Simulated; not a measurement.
# B2O6Li4, r2SCAN: a self-consistent calculation at fixed positions

Program: an electronic-structure code (development build), plane waves with its own PAW datasets. The cell is a known structure type with other elements put in, at an estimated volume. It was generated, and needn't be a real material.

## Input

Lengths are in Å, energies in eV and positions fractional. Keys for the starting density, mixing and convergence are left out.

```yaml
crystal:
  lattice:
    - [0.0, 5.217409, 0.0]
    - [4.585342, -2.608704, 0.0]
    - [0.0, 0.0, -4.610091]
  atoms:
    - { symbol: B, position: [0.1782, 0.0, 0.5] }
    - { symbol: B, position: [0.8218, 0.0, 0.0] }
    - { symbol: O, position: [0.1315, 0.0, 0.1297] }
    - { symbol: O, position: [0.8685, 0.0, 0.6297] }
    - { symbol: Li, position: [0.5198, 0.3516, 0.9847] }
    - { symbol: Li, position: [0.4802, 0.6484, 0.4847] }
    - { symbol: Li, position: [0.1682, 0.6484, 0.9847] }
    - { symbol: Li, position: [0.8318, 0.3516, 0.4847] }
    - { symbol: O, position: [0.4695, 0.3044, 0.5914] }
    - { symbol: O, position: [0.5305, 0.6956, 0.0914] }
    - { symbol: O, position: [0.1651, 0.6956, 0.5914] }
    - { symbol: O, position: [0.8349, 0.3044, 0.0914] }
kpoints:
  mp_grid: { grid: [4, 4, 4], shift: [0.0, 0.0, 0.5] }
magnetization:
  spin_polarized: false
scf:
  occupations: { method: cold, width: 0.1813 }
  lower_state_search: "off"
hamiltonian:
  pseudopotentials: { kind: paw }
  xc: r2scan
basis:
  ecutwfc: 500
```

## Result

- Free energy: -4549.9028 eV per cell, -379.1586 eV per atom (its zero depends on the PAW datasets)
- Energy extrapolated to zero smearing: -4549.9049 eV per cell
- Valence electrons: 54
- k-points at the start of the run: 14
- Spin: not polarised

Electrons near each atom are the smooth valence density's integral over a sphere (radii in Å: B 1.15, O 0.95, Li 1.40). The spheres may overlap, only waves up to 11 Å⁻¹ are summed, and the values aren't ionic charges.

| Atom | Electrons |
|---|---|
| B 1 | 3.11 |
| B 2 | 3.11 |
| O 3 | 5.64 |
| O 4 | 5.64 |
| Li 5 | 4.15 |
| Li 6 | 4.15 |
| Li 7 | 4.15 |
| Li 8 | 4.15 |
| O 9 | 5.67 |
| O 10 | 5.67 |
| O 11 | 5.67 |
| O 12 | 5.67 |

Long-wave Fourier components of the smooth valence density, as its integral over the cell times exp(-iG·r), in electrons:

| h k l | d, Å | Re | Im |
|---|---|---|---|
| 0 1 0 | 4.585 | 1.66 | 0.00 |
| 1 0 0 | 4.535 | 1.41 | 0.00 |
| 1 -1 0 | 4.535 | 1.41 | 0.00 |
| 1 0 1 | 3.233 | 0.69 | 2.84 |
| 1 0 -1 | 3.233 | -0.69 | 2.84 |
| 1 -1 1 | 3.233 | 0.69 | 2.84 |
| 1 -1 -1 | 3.233 | -0.69 | 2.84 |
| 1 1 0 | 2.638 | 16.6 | 0.00 |
| 1 -2 0 | 2.638 | 16.6 | 0.00 |
| 2 -1 0 | 2.609 | -15.1 | 0.00 |
| 0 0 2 | 2.305 | 13.1 | -19.1 |
| 0 2 0 | 2.293 | -4.76 | 0.00 |
| 1 1 1 | 2.289 | -11.1 | -7.75 |
| 1 1 -1 | 2.289 | 11.1 | -7.75 |

This state isn't known to be the ground state.
